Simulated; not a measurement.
# Cu4Br4, PBE: a self-consistent calculation at fixed positions

Program: an electronic-structure code (development build), plane waves with its own PAW datasets. The cell is strained, with displaced atoms. It was generated, and needn't be a real material.

## Input

Lengths are in Å, energies in eV and positions fractional. Keys for the starting density, mixing and convergence are left out.

```yaml
crystal:
  lattice:
    - [-2.934708, 2.75884, 5.809789]
    - [2.698381, -2.858653, 5.741532]
    - [2.911354, 2.903556, -0.084035]
  atoms:
    - { symbol: Cu, position: [0.998166, 0.992453, 0.003413] }
    - { symbol: Cu, position: [0.009846, 0.4862, 0.49226] }
    - { symbol: Cu, position: [0.50878, 0.001619, 0.504269] }
    - { symbol: Cu, position: [0.489734, 0.502788, 0.018076] }
    - { symbol: Br, position: [0.11915, 0.120617, 0.515368] }
    - { symbol: Br, position: [0.122053, 0.628239, 0.978925] }
    - { symbol: Br, position: [0.611183, 0.127288, 0.000162] }
    - { symbol: Br, position: [0.622495, 0.632669, 0.465075] }
kpoints:
  mp_grid: { grid: [3, 3, 5], shift: [0.5, 0.0, 0.0] }
magnetization:
  spin_polarized: false
scf:
  occupations: { method: methfessel_paxton, width: 0.1773 }
  lower_state_search: "off"
hamiltonian:
  pseudopotentials: { kind: paw }
  xc: pbe
basis:
  ecutwfc: 420
```

## Result

- Free energy: -37635.1644 eV per cell, -4704.3955 eV per atom (its zero depends on the PAW datasets)
- Energy extrapolated to zero smearing: -37635.1644 eV per cell
- Valence electrons: 104
- k-points at the start of the run: 23
- Spin: not polarised

Electrons near each atom are the smooth valence density's integral over a sphere (radii in Å: Cu 1.40, Br 1.40). The spheres may overlap, only waves up to 11 Å⁻¹ are summed, and the values aren't ionic charges.

| Atom | Electrons |
|---|---|
| Cu 1 | 18.41 |
| Cu 2 | 18.39 |
| Cu 3 | 18.45 |
| Cu 4 | 18.45 |
| Br 5 | 6.19 |
| Br 6 | 6.20 |
| Br 7 | 6.20 |
| Br 8 | 6.18 |

Long-wave Fourier components of the smooth valence density, as the integral over the cell of the density times exp(-iG·r), in electrons:

| h k l | d, Å | Re | Im |
|---|---|---|---|
| 1 0 0 | 6.602 | -0.16 | -1.26 |
| 0 1 0 | 6.499 | 0.38 | -0.23 |
| 1 1 0 | 5.771 | -0.22 | 2.53 |
| 0 0 1 | 4.109 | -0.01 | -2.52 |
| 1 -1 0 | 3.977 | 0.16 | 3.59 |
| 1 0 -1 | 3.529 | -1.10 | -2.34 |
| 0 1 -1 | 3.507 | -0.66 | -0.69 |
| 2 1 0 | 3.487 | 0.67 | -2.54 |
| 1 0 1 | 3.450 | 0.78 | 0.54 |
| 1 2 0 | 3.441 | 0.10 | 3.85 |
| 0 1 1 | 3.440 | 0.28 | 5.38 |
| 1 1 -1 | 3.414 | 61.7 | 16.5 |
| 2 0 0 | 3.301 | 61.4 | -14.5 |
| 1 1 1 | 3.284 | 59.2 | 12.3 |

This state isn't known to be the ground state.
